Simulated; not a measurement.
# LuIC3N3, B3LYP: a self-consistent calculation at fixed positions

Program: an electronic-structure code (development build), plane waves with its own PAW datasets. The system is an isolated atom, molecule or cluster in a periodic box.

## Input

Lengths are in Å, energies in eV and positions fractional. Keys for the starting density, mixing and convergence are left out.

```yaml
crystal:
  lattice:
    - [15.082166, 0.0, 0.0]
    - [0.0, 15.082166, 0.0]
    - [0.0, 0.0, 15.082166]
  atoms:
    - { symbol: Lu, position: [0.5, 0.5, 0.5] }
    - { symbol: I, position: [0.706251296, 0.5, 0.5] }
    - { symbol: C, position: [0.5, 0.676011778, 0.5] }
    - { symbol: "N", position: [0.5, 0.752923808, 0.5] }
    - { symbol: C, position: [0.323988222, 0.5, 0.5] }
    - { symbol: "N", position: [0.247076192, 0.5, 0.5] }
    - { symbol: C, position: [0.5, 0.323988222, 0.5] }
    - { symbol: "N", position: [0.5, 0.247076192, 0.5] }
kpoints:
  mp_grid: { grid: [1, 1, 1], shift: [0, 0, 0] }
magnetization:
  spin_polarized: true
scf:
  occupations: { method: fermi_dirac }
hamiltonian:
  pseudopotentials: { kind: paw }
  xc: b3lyp
basis:
  ecutwfc: 420
```

## Result

- Free energy: -24181.2619 eV per cell, -3022.6577 eV per atom (its zero depends on the PAW datasets)
- Valence electrons: 69
- k-points at the start of the run: 1
- Spin: collinear
- Total spin moment of the cell: about -1.0 μB

Electrons near each atom are the smooth valence density's integral over a sphere (radii in Å: Lu 1.40, I 1.40, C 1.06, N 1.02). The spheres may overlap, only waves up to 11 Å⁻¹ are summed, and the values aren't ionic charges. The spin moments are the program's own, from other spheres that don't overlap.

| Atom | Electrons | Spin moment, μB |
|---|---|---|
| Lu 1 | 22.41 | 0.01 |
| I 2 | 14.91 | -0.52 |
| C 3 | 4.54 | -0.02 |
| N 4 | 5.20 | -0.03 |
| C 5 | 4.55 | 0.00 |
| N 6 | 5.22 | -0.01 |
| C 7 | 4.54 | -0.02 |
| N 8 | 5.20 | -0.03 |

Long-wave Fourier components of the smooth valence density, as its integral over the cell times exp(-iG·r), in electrons:

| h k l | d, Å | Re | Im |
|---|---|---|---|
| 0 0 1 | 15.082 | -67.6 | 0.00 |
| 0 1 0 | 15.082 | -52.6 | 0.00 |
| 1 0 0 | 15.082 | -48.1 | 7.05 |
| 0 1 1 | 10.665 | 51.6 | 0.00 |
| 0 1 -1 | 10.665 | 51.6 | 0.00 |
| 1 0 1 | 10.665 | 47.2 | -6.85 |
| 1 0 -1 | 10.665 | 47.2 | -6.85 |
| 1 1 0 | 10.665 | 32.5 | -6.88 |
| 1 -1 0 | 10.665 | 32.5 | -6.88 |
| 1 1 1 | 8.708 | -32.0 | 6.69 |
| 1 1 -1 | 8.708 | -32.0 | 6.69 |
| 1 -1 1 | 8.708 | -32.0 | 6.69 |
| 1 -1 -1 | 8.708 | -32.0 | 6.69 |
| 0 0 2 | 7.541 | 63.7 | 0.00 |

This state isn't known to be the ground state.
